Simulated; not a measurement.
# Ti2N2Br2, r2SCAN0: a self-consistent calculation at fixed positions

Program: an electronic-structure code (development build), plane waves with its own PAW datasets. The cell is strained, with displaced atoms. It was generated, and needn't be a real material.

## Input

Lengths are in Å, energies in eV and positions fractional. Keys for the starting density, mixing and convergence are left out.

```yaml
crystal:
  lattice:
    - [3.712716, -0.105321, -0.04524]
    - [-0.089819, 3.413982, -0.000334]
    - [-0.095987, -0.000831, 8.455549]
  atoms:
    - { symbol: Ti, position: [0.00463, 0.494713, 0.08129], spin: 1.0 }
    - { symbol: Ti, position: [0.499707, 0.998508, 0.916944], spin: 1.0 }
    - { symbol: "N", position: [0.998341, 0.00197, 0.951047] }
    - { symbol: "N", position: [0.504314, 0.492528, 0.04541] }
    - { symbol: Br, position: [0.995632, 0.990942, 0.329502] }
    - { symbol: Br, position: [0.4935, 0.50196, 0.671555] }
kpoints:
  mp_grid: { grid: [3, 3, 1], shift: [0, 0, 0] }
magnetization:
  spin_polarized: true
scf:
  occupations: { method: methfessel_paxton, width: 0.0748 }
hamiltonian:
  pseudopotentials: { kind: paw }
  xc: r2scan0
basis:
  ecutwfc: 500
```

## Result

The hybrid ran on the mesh above. Its free energy and density were then corrected to a 5×5×2 mesh, by adding the change that an r2SCAN run showed between the two meshes.

- Free energy: -11368.7775 eV per cell, -1894.7963 eV per atom (its zero depends on the PAW datasets)
- Valence electrons: 48
- k-points at the start of the run: 5
- Spin: collinear, with every site's spin moment under 0.01 μB

Electrons near each atom are the smooth valence density's integral over a sphere (radii in Å: Ti 1.40, N 1.02, Br 1.40). The spheres may overlap, only waves up to 11 Å⁻¹ are summed, and the values aren't ionic charges.

| Atom | Electrons |
|---|---|
| Ti 1 | 11.75 |
| Ti 2 | 11.79 |
| N 3 | 5.19 |
| N 4 | 5.20 |
| Br 5 | 6.10 |
| Br 6 | 6.10 |

Long-wave Fourier components of the smooth valence density, as the integral over the cell of the density times exp(-iG·r), in electrons:

| h k l | d, Å | Re | Im |
|---|---|---|---|
| 0 0 1 | 8.454 | 22.3 | 0.23 |
| 0 0 2 | 4.227 | 11.1 | 0.30 |
| 1 0 0 | 3.708 | -0.01 | -0.14 |
| 1 0 -1 | 3.425 | -0.14 | 11.6 |
| 0 1 0 | 3.410 | 0.00 | -0.17 |
| 1 0 1 | 3.367 | 0.12 | -11.5 |
| 0 1 -1 | 3.164 | -0.01 | -4.30 |
| 0 1 1 | 3.161 | -0.14 | 3.36 |
| 1 0 -2 | 2.821 | 0.34 | 3.83 |
| 0 0 3 | 2.818 | 9.73 | 0.10 |
| 1 0 2 | 2.755 | -0.18 | -3.88 |
| 0 1 -2 | 2.656 | 0.20 | -18.6 |
| 0 1 2 | 2.652 | -0.54 | 17.9 |
| 1 -1 0 | 2.581 | -2.27 | 0.33 |

This state isn't known to be the ground state. A hybrid can settle in a wrong state on a partly filled d or f shell, so these values are doubtful.
